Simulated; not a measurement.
# CaPd, PBE: a self-consistent calculation at fixed positions

Program: an electronic-structure code (development build), plane waves with its own PAW datasets. The cell is a known structure type with other elements put in, then strained and with its atoms displaced. It was generated, and needn't be a real material.

## Input

Lengths are in Å, energies in eV and positions fractional. Keys for the starting density, mixing and convergence are left out.

```yaml
crystal:
  lattice:
    - [3.428634, 0.020256, 0.015384]
    - [0.020256, 3.407043, 0.014113]
    - [0.015384, 0.014113, 3.450484]
  atoms:
    - { symbol: Ca, position: [0.953832, 0.985177, 0.004856] }
    - { symbol: Pd, position: [0.537418, 0.501954, 0.545606] }
kpoints:
  mp_grid: { grid: [5, 5, 5], shift: [0.0, 0.5, 0.5] }
magnetization:
  spin_polarized: false
scf:
  occupations: { method: fermi_dirac }
  lower_state_search: "off"
hamiltonian:
  pseudopotentials: { kind: paw }
  xc: pbe
basis:
  ecutwfc: 420
```

## Result

- Free energy: -8790.7722 eV per cell, -4395.3861 eV per atom (its zero depends on the PAW datasets)
- Energy extrapolated to zero smearing: -8790.7578 eV per cell
- Valence electrons: 28
- k-points at the start of the run: 63
- Spin: not polarised

Electrons near each atom are the smooth valence density's integral over a sphere (radii in Å: Ca 1.40, Pd 1.40). The spheres may overlap, only waves up to 11 Å⁻¹ are summed, and the values aren't ionic charges.

| Atom | Electrons |
|---|---|
| Ca 1 | 8.66 |
| Pd 2 | 17.31 |

Long-wave Fourier components of the smooth valence density, as its integral over the cell times exp(-iG·r), in electrons:

| h k l | d, Å | Re | Im |
|---|---|---|---|
| 0 0 1 | 3.450 | -6.13 | 3.47 |
| 1 0 0 | 3.428 | -6.52 | 4.81 |
| 0 1 0 | 3.407 | -6.64 | 0.74 |
| 1 0 1 | 2.443 | 12.8 | -3.61 |
| 0 1 1 | 2.434 | 13.7 | -2.53 |
| 1 1 0 | 2.431 | 13.5 | -0.63 |
| 1 0 -1 | 2.421 | 13.8 | 1.93 |
| 0 1 -1 | 2.414 | 13.6 | 3.13 |
| 1 -1 0 | 2.402 | 13.6 | -1.20 |
| 1 1 1 | 1.999 | -2.93 | 4.99 |
| 1 1 -1 | 1.976 | -3.98 | 1.14 |
| 1 -1 1 | 1.972 | -2.80 | 4.10 |
| 1 -1 -1 | 1.971 | -3.75 | 0.34 |
| 0 0 2 | 1.725 | 7.56 | -3.29 |

This state isn't known to be the ground state.
